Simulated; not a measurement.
# Sb8Te4Se8, a composed functional: a self-consistent calculation at fixed positions

Program: an electronic-structure code (development build), plane waves with its own PAW datasets. The cell is a crystal's, with a point defect. It was generated, and needn't be a real material.

## Input

Lengths are in Å, energies in eV and positions fractional. Keys for the starting density, mixing and convergence are left out.

```yaml
crystal:
  lattice:
    - [4.033594, 6.881705, -0.051941]
    - [-4.13035, 6.937567, 0.053599]
    - [-0.110045, -2.302068, 9.369216]
  atoms:
    - { symbol: Sb, position: [0.206152, 0.182765, 0.156211] }
    - { symbol: Sb, position: [0.221939, 0.701816, 0.149776] }
    - { symbol: Sb, position: [0.723777, 0.162931, 0.138596] }
    - { symbol: Sb, position: [0.695513, 0.703456, 0.180289] }
    - { symbol: Sb, position: [0.299125, 0.307891, 0.790053] }
    - { symbol: Sb, position: [0.332467, 0.763131, 0.78891] }
    - { symbol: Sb, position: [0.761417, 0.293671, 0.7902] }
    - { symbol: Sb, position: [0.775506, 0.789097, 0.772587] }
    - { symbol: Te, position: [0.163037, 0.094237, 0.637129] }
    - { symbol: Te, position: [0.154434, 0.578735, 0.641637] }
    - { symbol: Te, position: [0.635358, 0.092092, 0.65979] }
    - { symbol: Se, position: [0.577533, 0.63793, 0.629569] }
    - { symbol: Se, position: [0.405575, 0.390964, 0.339344] }
    - { symbol: Se, position: [0.389217, 0.89165, 0.360084] }
    - { symbol: Se, position: [0.887373, 0.391503, 0.336359] }
    - { symbol: Se, position: [0.859338, 0.897465, 0.328653] }
    - { symbol: Se, position: [0.502981, 0.506297, 0.965939] }
    - { symbol: Te, position: [0.538978, 0.968664, 0.986055] }
    - { symbol: Se, position: [0.019072, 0.497428, 0.998315] }
    - { symbol: Se, position: [0.952783, 0.985443, 0.973796] }
kpoints:
  mp_grid: { grid: [3, 3, 2], shift: [0.5, 0.0, 0.5] }
magnetization:
  spin_polarized: false
scf:
  occupations: { method: fermi_dirac }
  lower_state_search: "off"
hamiltonian:
  pseudopotentials: { kind: paw }
  xc: { exchange: { slater: 0.88, rpw86: 0.12 }, correlation: pbe }
basis:
  ecutwfc: 420
```

## Result

- Free energy: -120576.5316 eV per cell, -6028.8266 eV per atom (its zero depends on the PAW datasets)
- Energy extrapolated to zero smearing: -120576.4476 eV per cell
- Valence electrons: 312
- k-points at the start of the run: 9
- Spin: not polarised

Electrons near each atom are the smooth valence density's integral over a sphere (radii in Å: Sb 1.40, Te 1.40, Se 1.40). The spheres may overlap, only waves up to 11 Å⁻¹ are summed, and the values aren't ionic charges.

| Atom | Electrons |
|---|---|
| Sb 1 | 12.85 |
| Sb 2 | 12.88 |
| Sb 3 | 13.15 |
| Sb 4 | 13.06 |
| Sb 5 | 13.35 |
| Sb 6 | 13.32 |
| Sb 7 | 13.27 |
| Sb 8 | 13.30 |
| Te 9 | 14.16 |
| Te 10 | 14.30 |
| Te 11 | 14.50 |
| Se 12 | 15.08 |
| Se 13 | 14.71 |
| Se 14 | 14.78 |
| Se 15 | 14.77 |
| Se 16 | 14.89 |
| Se 17 | 15.13 |
| Te 18 | 14.31 |
| Se 19 | 14.90 |
| Se 20 | 15.15 |

Long-wave Fourier components of the smooth valence density, as the integral over the cell of the density times exp(-iG·r), in electrons:

| h k l | d, Å | Re | Im |
|---|---|---|---|
| 0 0 1 | 9.367 | 32.7 | 10.8 |
| 0 1 0 | 7.035 | 1.73 | 8.97 |
| 1 0 0 | 6.912 | -17.9 | 5.12 |
| 1 1 0 | 6.709 | -0.31 | 6.24 |
| 1 1 -1 | 6.200 | 9.44 | 7.83 |
| 1 0 -1 | 5.994 | 1.18 | 21.1 |
| 0 1 -1 | 5.924 | 1.26 | 2.87 |
| 0 1 1 | 5.367 | -0.05 | -4.70 |
| 1 0 1 | 5.212 | 10.7 | -3.19 |
| 1 1 1 | 4.926 | 0.04 | 16.3 |
| 0 0 2 | 4.684 | -41.0 | -10.4 |
| 1 1 -2 | 4.360 | 4.90 | -6.68 |
| 1 0 -2 | 4.169 | 15.3 | 0.70 |
| 0 1 -2 | 4.097 | -3.15 | 6.39 |

This state isn't known to be the ground state.
